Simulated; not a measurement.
# Zn2Al4O8, a composed functional: a self-consistent calculation at fixed positions

Program: an electronic-structure code (development build), plane waves with its own PAW datasets. The cell matches entry 9006202 of the Crystallography Open Database, at 0.970 times its volume per atom.

## Input

Lengths are in Å, energies in eV and positions fractional. Keys for the starting density, mixing and convergence are left out.

```yaml
crystal:
  lattice:
    - [0.0, 4.00283849, 4.00283849]
    - [4.00283849, 0.0, 4.00283849]
    - [4.00283849, 4.00283849, 0.0]
  atoms:
    - { symbol: Zn, position: [0.125, 0.125, 0.125] }
    - { symbol: Zn, position: [0.875, 0.875, 0.875] }
    - { symbol: Al, position: [0.5, 0.5, 0.5] }
    - { symbol: Al, position: [0.0, 0.5, 0.5] }
    - { symbol: Al, position: [0.5, 0.5, 0.0] }
    - { symbol: Al, position: [0.5, 0.0, 0.5] }
    - { symbol: O, position: [0.2635, 0.2635, 0.2635] }
    - { symbol: O, position: [0.2905, 0.7365, 0.7365] }
    - { symbol: O, position: [0.2635, 0.2635, 0.7095] }
    - { symbol: O, position: [0.7365, 0.2905, 0.7365] }
    - { symbol: O, position: [0.7095, 0.2635, 0.2635] }
    - { symbol: O, position: [0.7365, 0.7365, 0.7365] }
    - { symbol: O, position: [0.2635, 0.7095, 0.2635] }
    - { symbol: O, position: [0.7365, 0.7365, 0.2905] }
kpoints:
  mp_grid: { grid: [4, 4, 4], shift: [0.0, 0.0, 0.0] }
magnetization:
  spin_polarized: false
scf:
  occupations: { method: fermi_dirac }
  lower_state_search: "off"
hamiltonian:
  pseudopotentials: { kind: paw }
  xc: { exchange: rpbe, correlation: lda }
basis:
  ecutwfc: 420
```

## Result

- Free energy: -13562.1060 eV per cell, -968.7219 eV per atom (its zero depends on the PAW datasets)
- Energy extrapolated to zero smearing: -13562.1060 eV per cell
- Valence electrons: 84
- k-points at the start of the run: 8
- Spin: not polarised

Electrons near each atom are the smooth valence density's integral over a sphere (radii in Å: Zn 1.40, Al 1.40, O 0.95). The spheres may overlap, only waves up to 11 Å⁻¹ are summed, and the values aren't ionic charges.

| Atom | Electrons |
|---|---|
| Zn 1 | 12.09 |
| Zn 2 | 12.09 |
| Al 3 | 3.98 |
| Al 4 | 3.98 |
| Al 5 | 3.98 |
| Al 6 | 3.98 |
| O 7 | 5.95 |
| O 8 | 5.95 |
| O 9 | 5.95 |
| O 10 | 5.95 |
| O 11 | 5.95 |
| O 12 | 5.95 |
| O 13 | 5.95 |
| O 14 | 5.95 |

Long-wave Fourier components of the smooth valence density, as its integral over the cell times exp(-iG·r), in electrons:

| h k l | d, Å | Re | Im |
|---|---|---|---|
| 0 0 1 | 4.622 | 5.88 | 0.00 |
| 0 1 0 | 4.622 | 5.88 | 0.00 |
| 1 0 0 | 4.622 | 5.88 | 0.00 |
| 1 1 1 | 4.622 | -5.88 | 0.00 |
| 0 1 -1 | 2.830 | 17.4 | 0.00 |
| 1 0 -1 | 2.830 | 17.4 | 0.00 |
| 1 1 2 | 2.830 | -17.4 | 0.00 |
| 1 2 1 | 2.830 | -17.4 | 0.00 |
| 1 -1 0 | 2.830 | 17.4 | 0.00 |
| 2 1 1 | 2.830 | -17.4 | 0.00 |
| 0 1 2 | 2.414 | -9.39 | 0.00 |
| 0 2 1 | 2.414 | -9.39 | 0.00 |
| 1 0 2 | 2.414 | -9.39 | 0.00 |
| 1 1 -1 | 2.414 | 9.39 | 0.00 |

This state isn't known to be the ground state.
